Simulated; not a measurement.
# Be8Li8P8, r2SCAN: a self-consistent calculation at fixed positions

Program: an electronic-structure code (development build), plane waves with its own PAW datasets. The cell is strained, with displaced atoms. It was generated, and needn't be a real material.

## Input

Lengths are in Å, energies in eV and positions fractional. Keys for the starting density, mixing and convergence are left out.

```yaml
crystal:
  lattice:
    - [7.247985, 3.678474, 0.005293]
    - [0.135232, 7.086484, -0.047035]
    - [0.024024, -0.03922, 5.994153]
  atoms:
    - { symbol: Be, position: [0.950826, 0.995901, 0.025056] }
    - { symbol: Be, position: [0.027967, 0.500883, 0.951913] }
    - { symbol: Be, position: [0.530934, 0.190607, 0.991746] }
    - { symbol: Be, position: [0.482605, 0.778017, 0.002262] }
    - { symbol: Be, position: [0.265323, 0.1264, 0.989874] }
    - { symbol: Be, position: [0.243424, 0.637004, 0.984598] }
    - { symbol: Be, position: [0.7369, 0.368108, 0.982839] }
    - { symbol: Be, position: [0.785648, 0.875877, 0.024446] }
    - { symbol: Li, position: [0.251365, 0.382523, 0.648311] }
    - { symbol: Li, position: [0.262275, 0.898888, 0.665536] }
    - { symbol: Li, position: [0.758193, 0.147157, 0.662141] }
    - { symbol: Li, position: [0.736754, 0.608297, 0.673486] }
    - { symbol: Li, position: [0.990982, 0.277333, 0.345864] }
    - { symbol: Li, position: [0.011928, 0.743515, 0.359937] }
    - { symbol: Li, position: [0.48309, 0.976129, 0.342435] }
    - { symbol: Li, position: [0.480987, 0.494353, 0.332528] }
    - { symbol: P, position: [0.215267, 0.361472, 0.210158] }
    - { symbol: P, position: [0.231429, 0.871455, 0.257407] }
    - { symbol: P, position: [0.742367, 0.11357, 0.195976] }
    - { symbol: P, position: [0.764222, 0.637827, 0.220933] }
    - { symbol: P, position: [0.999908, 0.24195, 0.80488] }
    - { symbol: P, position: [0.988984, 0.762296, 0.774044] }
    - { symbol: P, position: [0.488687, 0.006275, 0.752359] }
    - { symbol: P, position: [0.514454, 0.466818, 0.829641] }
kpoints:
  mp_grid: { grid: [3, 3, 3], shift: [0.0, 0.0, 0.5] }
magnetization:
  spin_polarized: false
scf:
  occupations: { method: fermi_dirac }
  lower_state_search: "off"
hamiltonian:
  pseudopotentials: { kind: paw }
  xc: r2scan
basis:
  ecutwfc: 500
```

## Result

- Free energy: -8471.4764 eV per cell, -352.9782 eV per atom (its zero depends on the PAW datasets)
- Energy extrapolated to zero smearing: -8471.4754 eV per cell
- Valence electrons: 80
- k-points at the start of the run: 14
- Spin: not polarised

Electrons near each atom are the smooth valence density's integral over a sphere (radii in Å: Be 1.31, Li 1.40, P 1.39). The spheres may overlap, only waves up to 11 Å⁻¹ are summed, and the values aren't ionic charges.

| Atom | Electrons |
|---|---|
| Be 1 | 2.78 |
| Be 2 | 2.52 |
| Be 3 | 2.58 |
| Be 4 | 2.00 |
| Be 5 | 2.47 |
| Be 6 | 2.11 |
| Be 7 | 2.62 |
| Be 8 | 2.90 |
| Li 9 | 2.79 |
| Li 10 | 2.96 |
| Li 11 | 2.90 |
| Li 12 | 2.76 |
| Li 13 | 2.90 |
| Li 14 | 2.94 |
| Li 15 | 2.92 |
| Li 16 | 2.66 |
| P 17 | 4.85 |
| P 18 | 4.65 |
| P 19 | 5.28 |
| P 20 | 4.67 |
| P 21 | 4.84 |
| P 22 | 4.95 |
| P 23 | 4.84 |
| P 24 | 5.02 |

Long-wave Fourier components of the smooth valence density, as the integral over the cell of the density times exp(-iG·r), in electrons:

| h k l | d, Å | Re | Im |
|---|---|---|---|
| 1 0 0 | 7.176 | 1.48 | 0.14 |
| 1 1 0 | 6.449 | -0.97 | 0.57 |
| 0 1 0 | 6.258 | 1.35 | -0.93 |
| 0 0 1 | 5.994 | 7.40 | 0.25 |
| 1 0 1 | 4.619 | -0.74 | 1.15 |
| 1 0 -1 | 4.581 | 0.55 | 3.10 |
| 1 1 -1 | 4.409 | 0.52 | 0.88 |
| 1 1 1 | 4.372 | 1.43 | 2.45 |
| 0 1 -1 | 4.362 | -2.22 | -1.70 |
| 0 1 1 | 4.295 | 1.22 | -1.68 |
| 2 1 0 | 4.036 | -1.67 | 2.65 |
| 1 -1 0 | 3.896 | -1.16 | -0.78 |
| 2 0 0 | 3.588 | 0.00 | 0.28 |
| 1 2 0 | 3.541 | -0.51 | -0.62 |

This state isn't known to be the ground state.
